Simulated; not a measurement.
# Mo2Rh6, a composed functional: a self-consistent calculation at fixed positions

Program: an electronic-structure code (development build), plane waves with its own PAW datasets. The cell is strained, with displaced atoms. It was generated, and needn't be a real material.

## Input

Lengths are in Å, energies in eV and positions fractional. Keys for the starting density, mixing and convergence are left out.

```yaml
crystal:
  lattice:
    - [2.716239, 4.695072, -0.001135]
    - [-2.718926, 4.696624, -0.007265]
    - [0.004887, -0.003867, 4.318773]
  atoms:
    - { symbol: Mo, position: [0.343935, 0.312072, 0.24486] }
    - { symbol: Mo, position: [0.651363, 0.680318, 0.750902] }
    - { symbol: Rh, position: [0.809613, 0.842051, 0.245185] }
    - { symbol: Rh, position: [0.159664, 0.662815, 0.745141] }
    - { symbol: Rh, position: [0.317194, 0.833209, 0.263916] }
    - { symbol: Rh, position: [0.177678, 0.172159, 0.73491] }
    - { symbol: Rh, position: [0.820695, 0.317703, 0.240953] }
    - { symbol: Rh, position: [0.642527, 0.198555, 0.753111] }
kpoints:
  mp_grid: { grid: [2, 2, 3], shift: [0, 0, 0] }
magnetization:
  spin_polarized: false
scf:
  occupations: { method: fermi_dirac, width: 0.0583 }
hamiltonian:
  pseudopotentials: { kind: paw }
  xc:
    exchange: hjs_pbesol
    correlation: pbesol
    exx: { coeff: 0.289, omega: 0.191 }
basis:
  ecutwfc: 420
```

## Result

The hybrid ran on the mesh above. Its free energy and density were then corrected to a 4×4×4 mesh, by adding the change that a PBEsol run showed between the two meshes.

- Free energy: -48005.4838 eV per cell, -6000.6855 eV per atom (its zero depends on the PAW datasets)
- Valence electrons: 130
- k-points at the start of the run: 8
- Spin: not polarised

Electrons near each atom are the smooth valence density's integral over a sphere (radii in Å: Mo 1.40, Rh 1.40). The spheres may overlap, only waves up to 11 Å⁻¹ are summed, and the values aren't ionic charges.

| Atom | Electrons |
|---|---|
| Mo 1 | 12.85 |
| Mo 2 | 12.71 |
| Rh 3 | 16.62 |
| Rh 4 | 16.60 |
| Rh 5 | 16.62 |
| Rh 6 | 16.66 |
| Rh 7 | 16.61 |
| Rh 8 | 16.74 |

Long-wave Fourier components of the smooth valence density, as its integral over the cell times exp(-iG·r), in electrons:

| h k l | d, Å | Re | Im |
|---|---|---|---|
| 0 1 0 | 4.705 | 3.92 | -2.78 |
| 1 0 0 | 4.703 | -1.92 | -0.74 |
| 1 1 0 | 4.696 | 3.35 | 1.94 |
| 0 0 1 | 4.319 | -1.04 | 0.00 |
| 0 1 -1 | 3.186 | -5.95 | 3.58 |
| 1 0 1 | 3.183 | 7.71 | 2.45 |
| 1 1 -1 | 3.182 | 5.29 | 3.79 |
| 1 0 -1 | 3.179 | -8.02 | 3.62 |
| 0 1 1 | 3.177 | 4.09 | -5.40 |
| 1 1 1 | 3.176 | -5.15 | -0.78 |
| 1 -1 0 | 2.718 | -5.73 | -2.88 |
| 1 2 0 | 2.713 | -5.90 | -3.18 |
| 2 1 0 | 2.712 | -5.64 | 0.66 |
| 0 2 0 | 2.353 | -35.6 | 1.41 |

This state isn't known to be the ground state.
